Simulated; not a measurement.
# Cl8Cd4, a composed functional: a self-consistent calculation at fixed positions

Program: an electronic-structure code (development build), plane waves with its own PAW datasets. The cell is a known structure type with other elements put in, then strained and with its atoms displaced. It was generated, and needn't be a real material.

## Input

Lengths are in Å, energies in eV and positions fractional. Keys for the starting density, mixing and convergence are left out.

```yaml
crystal:
  lattice:
    - [6.782805, -0.102697, -0.004984]
    - [-0.122621, 8.19577, 0.136066]
    - [-0.004738, 0.108333, 6.434775]
  atoms:
    - { symbol: Cl, position: [0.084711, 0.59748, 0.030164] }
    - { symbol: Cl, position: [0.898812, 0.39674, 0.506441] }
    - { symbol: Cl, position: [0.449453, 0.126017, 0.48539] }
    - { symbol: Cl, position: [0.585722, 0.874073, 0.0337] }
    - { symbol: Cd, position: [0.105996, 0.161744, 0.383147] }
    - { symbol: Cd, position: [0.905684, 0.888858, 0.873021] }
    - { symbol: Cd, position: [0.438005, 0.647896, 0.880764] }
    - { symbol: Cd, position: [0.591103, 0.375957, 0.400813] }
    - { symbol: Cl, position: [0.073492, 0.11533, 0.008995] }
    - { symbol: Cl, position: [0.914302, 0.866222, 0.501237] }
    - { symbol: Cl, position: [0.421893, 0.614426, 0.464077] }
    - { symbol: Cl, position: [0.604816, 0.363272, 0.00692] }
kpoints:
  mp_grid: { grid: [3, 3, 3], shift: [0.0, 0.0, 0.0] }
magnetization:
  spin_polarized: false
scf:
  occupations: { method: fermi_dirac, width: 0.0124 }
  lower_state_search: "off"
hamiltonian:
  pseudopotentials: { kind: paw }
  xc:
    exchange: { pbe: { weight: 1.0, kappa: 0.484, mu: 0.1149 } }
    correlation: lda
basis:
  ecutwfc: 420
```

## Result

- Free energy: -41468.0213 eV per cell, -3455.6684 eV per atom (its zero depends on the PAW datasets)
- Energy extrapolated to zero smearing: -41468.0213 eV per cell
- Valence electrons: 136
- k-points at the start of the run: 14
- Spin: not polarised

Electrons near each atom are the smooth valence density's integral over a sphere (radii in Å: Cl 1.28, Cd 1.40). The spheres may overlap, only waves up to 11 Å⁻¹ are summed, and the values aren't ionic charges.

| Atom | Electrons |
|---|---|
| Cl 1 | 6.14 |
| Cl 2 | 6.31 |
| Cl 3 | 6.29 |
| Cl 4 | 6.27 |
| Cd 5 | 18.61 |
| Cd 6 | 18.77 |
| Cd 7 | 18.62 |
| Cd 8 | 19.08 |
| Cl 9 | 6.26 |
| Cl 10 | 6.18 |
| Cl 11 | 6.22 |
| Cl 12 | 6.18 |

Long-wave Fourier components of the smooth valence density, as its integral over the cell times exp(-iG·r), in electrons:

| h k l | d, Å | Re | Im |
|---|---|---|---|
| 0 1 0 | 8.190 | -1.74 | -2.31 |
| 1 0 0 | 6.780 | -3.08 | 4.93 |
| 0 0 1 | 6.432 | -2.20 | -2.11 |
| 1 -1 0 | 5.302 | 39.0 | 3.29 |
| 1 1 0 | 5.147 | 33.9 | -4.62 |
| 0 1 1 | 5.143 | -26.5 | 40.4 |
| 0 1 -1 | 4.978 | 37.2 | 32.4 |
| 1 0 -1 | 4.668 | 6.11 | 0.68 |
| 1 0 1 | 4.665 | -3.34 | 1.81 |
| 1 -1 -1 | 4.136 | 13.0 | 17.9 |
| 0 2 0 | 4.095 | -5.72 | 2.20 |
| 1 1 1 | 4.060 | -11.6 | 16.7 |
| 1 -1 1 | 4.047 | -13.4 | 22.7 |
| 1 1 -1 | 3.979 | 15.1 | 7.16 |

This state isn't known to be the ground state.
